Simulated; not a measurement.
# Y2Ag2Sb4, a composed functional: a self-consistent calculation at fixed positions

Program: an electronic-structure code (development build), plane waves with its own PAW datasets. The cell is a known structure type with other elements put in, at an estimated volume. It was generated, and needn't be a real material.

## Input

Lengths are in Å, energies in eV and positions fractional. Keys for the starting density, mixing and convergence are left out.

```yaml
crystal:
  lattice:
    - [4.21061, 0.0, 0.0]
    - [-2.105305, 3.646499, 0.0]
    - [0.0, 0.0, 14.893402]
  atoms:
    - { symbol: "Y", position: [0.0, 0.0, 0.0] }
    - { symbol: "Y", position: [0.0, 0.0, 0.5] }
    - { symbol: Ag, position: [0.3333, 0.6667, 0.25] }
    - { symbol: Ag, position: [0.6666, 0.3333, 0.75] }
    - { symbol: Sb, position: [0.3333, 0.6667, 0.0834] }
    - { symbol: Sb, position: [0.6666, 0.3333, 0.5834] }
    - { symbol: Sb, position: [0.3333, 0.6667, 0.4166] }
    - { symbol: Sb, position: [0.6667, 0.3334, 0.9166] }
kpoints:
  mp_grid: { grid: [3, 3, 1], shift: [0, 0, 0] }
magnetization:
  spin_polarized: false
scf:
  occupations: { method: fermi_dirac }
hamiltonian:
  pseudopotentials: { kind: paw }
  xc:
    exchange: pbe
    correlation: pbe
    exx: { coeff: 0.291, omega: 0.124 }
basis:
  ecutwfc: 420
```

## Result

The hybrid ran on the mesh above. Its free energy and density were then corrected to a 5×5×2 mesh, by adding the change that a PBE run showed between the two meshes.

- Free energy: -48845.6071 eV per cell, -6105.7009 eV per atom (its zero depends on the PAW datasets)
- Valence electrons: 120
- k-points at the start of the run: 5
- Spin: not polarised

Electrons near each atom are the smooth valence density's integral over a sphere (radii in Å: Y 1.40, Ag 1.40, Sb 1.40). The spheres may overlap, only waves up to 11 Å⁻¹ are summed, and the values aren't ionic charges.

| Atom | Electrons |
|---|---|
| Y 1 | 9.37 |
| Y 2 | 9.37 |
| Ag 3 | 18.16 |
| Ag 4 | 18.16 |
| Sb 5 | 13.44 |
| Sb 6 | 13.44 |
| Sb 7 | 13.44 |
| Sb 8 | 13.44 |

Long-wave Fourier components of the smooth valence density, as its integral over the cell times exp(-iG·r), in electrons:

| h k l | d, Å | Re | Im |
|---|---|---|---|
| 0 0 2 | 7.447 | 10.8 | 0.00 |
| 0 0 4 | 3.723 | 21.1 | 0.00 |
| 0 1 0 | 3.647 | -22.0 | 0.00 |
| 1 0 0 | 3.647 | -22.0 | -0.01 |
| 1 -1 0 | 3.647 | -22.0 | -0.01 |
| 0 1 1 | 3.542 | 41.7 | 0.00 |
| 0 1 -1 | 3.542 | -41.8 | 0.01 |
| 1 0 1 | 3.542 | -41.7 | -0.01 |
| 1 0 -1 | 3.542 | 41.8 | 0.01 |
| 1 -1 1 | 3.542 | 41.7 | 0.01 |
| 1 -1 -1 | 3.542 | -41.7 | -0.01 |
| 0 1 2 | 3.275 | 15.4 | 0.00 |
| 0 1 -2 | 3.275 | 15.4 | 0.01 |
| 1 0 2 | 3.275 | 15.4 | 0.01 |

This state isn't known to be the ground state.
